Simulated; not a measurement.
# TiTe, PBE +U: a self-consistent calculation at fixed positions

Program: an electronic-structure code (development build), plane waves with its own PAW datasets. The cell is a known structure type with other elements put in, at an estimated volume. It was generated, and needn't be a real material.

## Input

Lengths are in Å, energies in eV and positions fractional. Keys for the starting density, mixing and convergence are left out.

```yaml
crystal:
  lattice:
    - [0.0, 3.31665159, 3.31665159]
    - [3.31665159, 0.0, 3.31665159]
    - [3.31665159, 3.31665159, 0.0]
  atoms:
    - { symbol: Ti, position: [0.0, 0.0, 0.0], spin: 2.0 }
    - { symbol: Te, position: [0.25, 0.25, 0.25] }
kpoints:
  mp_grid: { grid: [5, 5, 5], shift: [0.0, 0.0, 0.0] }
magnetization:
  spin_polarized: true
scf:
  occupations: { method: fermi_dirac, width: 0.01 }
hamiltonian:
  pseudopotentials: { kind: paw }
  xc: pbe
  hubbard:
    projectors: all-electron-ortho-atomic
    sites: [{ species: Ti, l: d, u_eff: 4.65 }]
basis:
  ecutwfc: 420
```

## Result

- Free energy: -9478.1753 eV per cell, -4739.0877 eV per atom (its zero depends on the PAW datasets)
- Energy extrapolated to zero smearing: -9478.1753 eV per cell
- Valence electrons: 28
- k-points at the start of the run: 10
- Spin: collinear
- Total spin moment of the cell: about 2.0 μB

Electrons near each atom are the smooth valence density's integral over a sphere (radii in Å: Ti 1.40, Te 1.40). The spheres may overlap, only waves up to 11 Å⁻¹ are summed, and the values aren't ionic charges. The spin moments are the program's own, from other spheres that don't overlap.

| Atom | Electrons | Spin moment, μB |
|---|---|---|
| Ti 1 | 10.54 | 1.72 |
| Te 2 | 14.29 | -0.04 |

Eigenvalues of the Hubbard occupation matrices (spin up; spin down):

- Ti 1 3d: 0.09 0.09 0.09 0.99 0.99; 0.02 0.02 0.07 0.07 0.07

Long-wave Fourier components of the smooth valence density, as its integral over the cell times exp(-iG·r), in electrons:

| h k l | d, Å | Re | Im |
|---|---|---|---|
| 1 1 1 | 3.830 | 8.47 | 11.4 |
| 0 0 1 | 3.830 | 8.47 | -11.4 |
| 0 1 0 | 3.830 | 8.47 | -11.4 |
| 1 0 0 | 3.830 | 8.47 | -11.4 |
| 0 1 1 | 3.317 | -2.39 | 0.00 |
| 1 0 1 | 3.317 | -2.39 | 0.00 |
| 1 1 0 | 3.317 | -2.39 | 0.00 |
| 1 1 2 | 2.345 | 13.2 | 0.00 |
| 1 2 1 | 2.345 | 13.2 | 0.00 |
| 1 -1 0 | 2.345 | 13.2 | 0.00 |
| 2 1 1 | 2.345 | 13.2 | 0.00 |
| 0 1 -1 | 2.345 | 13.2 | 0.00 |
| 1 0 -1 | 2.345 | 13.2 | 0.00 |
| 0 1 2 | 2.000 | 4.94 | 5.88 |

This state isn't known to be the ground state.
